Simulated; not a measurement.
# Cr2F6K2, PBEsol +U: a self-consistent calculation at fixed positions

Program: an electronic-structure code (development build), plane waves with its own PAW datasets. The cell is a known structure type with other elements put in, at an estimated volume. It was generated, and needn't be a real material.

## Input

Lengths are in Å, energies in eV and positions fractional. Keys for the starting density, mixing and convergence are left out.

```yaml
crystal:
  lattice:
    - [0.0, 4.20536817, 4.20536817]
    - [4.20536817, 0.0, 4.20536817]
    - [4.20536817, 4.20536817, 0.0]
  atoms:
    - { symbol: Cr, position: [0.0, 0.0, 0.0], spin: 4.0 }
    - { symbol: Cr, position: [0.5, 0.5, 0.5], spin: 4.0 }
    - { symbol: F, position: [0.75, 0.25, 0.25] }
    - { symbol: F, position: [0.25, 0.75, 0.75] }
    - { symbol: F, position: [0.25, 0.75, 0.25] }
    - { symbol: F, position: [0.75, 0.25, 0.75] }
    - { symbol: F, position: [0.25, 0.25, 0.75] }
    - { symbol: F, position: [0.75, 0.75, 0.25] }
    - { symbol: K, position: [0.25, 0.25, 0.25] }
    - { symbol: K, position: [0.75, 0.75, 0.75] }
kpoints:
  mp_grid: { grid: [4, 4, 4], shift: [0.0, 0.0, 0.0] }
magnetization:
  spin_polarized: true
scf:
  occupations: { method: gaussian, width: 0.0124 }
hamiltonian:
  pseudopotentials: { kind: paw }
  xc: pbesol
  hubbard:
    projectors: all-electron-ortho-atomic
    sites: [{ species: Cr, l: d, u_eff: 6.93 }]
basis:
  ecutwfc: 420
```

## Result

- Free energy: -14536.5718 eV per cell, -1453.6572 eV per atom (its zero depends on the PAW datasets)
- Energy extrapolated to zero smearing: -14536.5718 eV per cell
- Valence electrons: 88
- k-points at the start of the run: 36 (the crystal's symmetry wasn't imposed)
- Spin: collinear
- Total spin moment of the cell: about 8.0 μB

Electrons near each atom are the smooth valence density's integral over a sphere (radii in Å: Cr 1.40, F 0.96, K 1.40). The spheres may overlap, only waves up to 11 Å⁻¹ are summed, and the values aren't ionic charges. The spin moments are the program's own, from other spheres that don't overlap.

| Atom | Electrons | Spin moment, μB |
|---|---|---|
| Cr 1 | 13.15 | 3.25 |
| Cr 2 | 13.15 | 3.25 |
| F 3 | 6.72 | 0.02 |
| F 4 | 6.72 | 0.02 |
| F 5 | 6.72 | 0.01 |
| F 6 | 6.72 | 0.01 |
| F 7 | 6.72 | 0.01 |
| F 8 | 6.72 | 0.01 |
| K 9 | 7.80 | 0.00 |
| K 10 | 7.80 | 0.00 |

Long-wave Fourier components of the smooth valence density, as its integral over the cell times exp(-iG·r), in electrons:

| h k l | d, Å | Re | Im |
|---|---|---|---|
| 0 1 1 | 4.205 | 21.7 | 0.00 |
| 1 0 1 | 4.205 | 21.7 | 0.00 |
| 1 1 0 | 4.205 | 21.7 | 0.00 |
| 1 2 1 | 2.974 | 17.5 | 0.00 |
| 2 1 1 | 2.974 | 17.5 | 0.00 |
| 0 1 -1 | 2.974 | 17.5 | 0.00 |
| 1 0 -1 | 2.974 | 17.5 | 0.00 |
| 1 1 2 | 2.974 | 17.5 | 0.00 |
| 1 -1 0 | 2.974 | 17.5 | 0.00 |
| 1 0 2 | 2.536 | -0.12 | 0.00 |
| 1 1 -1 | 2.536 | 0.12 | 0.00 |
| 1 2 0 | 2.536 | 0.12 | 0.00 |
| 1 -1 1 | 2.536 | -0.12 | 0.00 |
| 2 0 1 | 2.536 | -0.12 | 0.00 |

This state isn't known to be the ground state.
